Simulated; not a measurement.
# SrZrO3F, PBE: a self-consistent calculation at fixed positions

Program: an electronic-structure code (development build), plane waves with its own PAW datasets. The cell is a crystal's, with a point defect. It was generated, and needn't be a real material.

## Input

Lengths are in Å, energies in eV and positions fractional. Keys for the starting density, mixing and convergence are left out.

```yaml
crystal:
  lattice:
    - [4.167811, 0.037822, -0.092512]
    - [0.037822, 4.208356, -0.014836]
    - [-0.092512, -0.014836, 4.215775]
  atoms:
    - { symbol: Sr, position: [0.50807, 0.514132, 0.488281] }
    - { symbol: Zr, position: [0.002035, 0.998046, 0.996526] }
    - { symbol: O, position: [0.480076, 0.968461, 0.004168] }
    - { symbol: O, position: [0.012947, 0.479174, 0.006839] }
    - { symbol: O, position: [0.006822, 0.996133, 0.503387] }
    - { symbol: F, position: [0.24446, 0.568204, 0.02603] }
kpoints:
  mp_grid: { grid: [4, 4, 4], shift: [0.0, 0.5, 0.5] }
magnetization:
  spin_polarized: false
scf:
  occupations: { method: fermi_dirac }
  lower_state_search: "off"
hamiltonian:
  pseudopotentials: { kind: paw }
  xc: pbe
basis:
  ecutwfc: 420
```

## Result

- Free energy: -10231.4534 eV per cell, -1705.2422 eV per atom (its zero depends on the PAW datasets)
- Energy extrapolated to zero smearing: -10231.4155 eV per cell
- Valence electrons: 47
- k-points at the start of the run: 32
- Spin: not polarised

Electrons near each atom are the smooth valence density's integral over a sphere (radii in Å: Sr 1.40, Zr 1.40, O 0.95, F 0.96). The spheres may overlap, only waves up to 11 Å⁻¹ are summed, and the values aren't ionic charges.

| Atom | Electrons |
|---|---|
| Sr 1 | 8.11 |
| Zr 2 | 10.88 |
| O 3 | 5.76 |
| O 4 | 7.23 |
| O 5 | 5.69 |
| F 6 | 7.98 |

Long-wave Fourier components of the smooth valence density, as its integral over the cell times exp(-iG·r), in electrons:

| h k l | d, Å | Re | Im |
|---|---|---|---|
| 0 0 1 | 4.213 | 12.6 | -1.52 |
| 0 1 0 | 4.208 | 1.88 | 3.66 |
| 1 0 0 | 4.164 | 7.00 | -6.93 |
| 1 0 -1 | 3.029 | 6.98 | -6.66 |
| 0 1 -1 | 2.987 | 1.12 | 0.61 |
| 1 1 0 | 2.987 | 8.36 | 2.26 |
| 0 1 1 | 2.967 | 1.79 | 3.42 |
| 1 -1 0 | 2.934 | 3.84 | 5.53 |
| 1 0 1 | 2.898 | 4.86 | -5.53 |
| 1 1 -1 | 2.479 | -9.08 | 3.41 |
| 1 -1 -1 | 2.438 | -13.0 | 4.59 |
| 1 1 1 | 2.396 | -7.54 | 3.05 |
| 1 -1 1 | 2.378 | -11.2 | 5.52 |
| 0 0 2 | 2.106 | 19.6 | -1.38 |

This state isn't known to be the ground state.
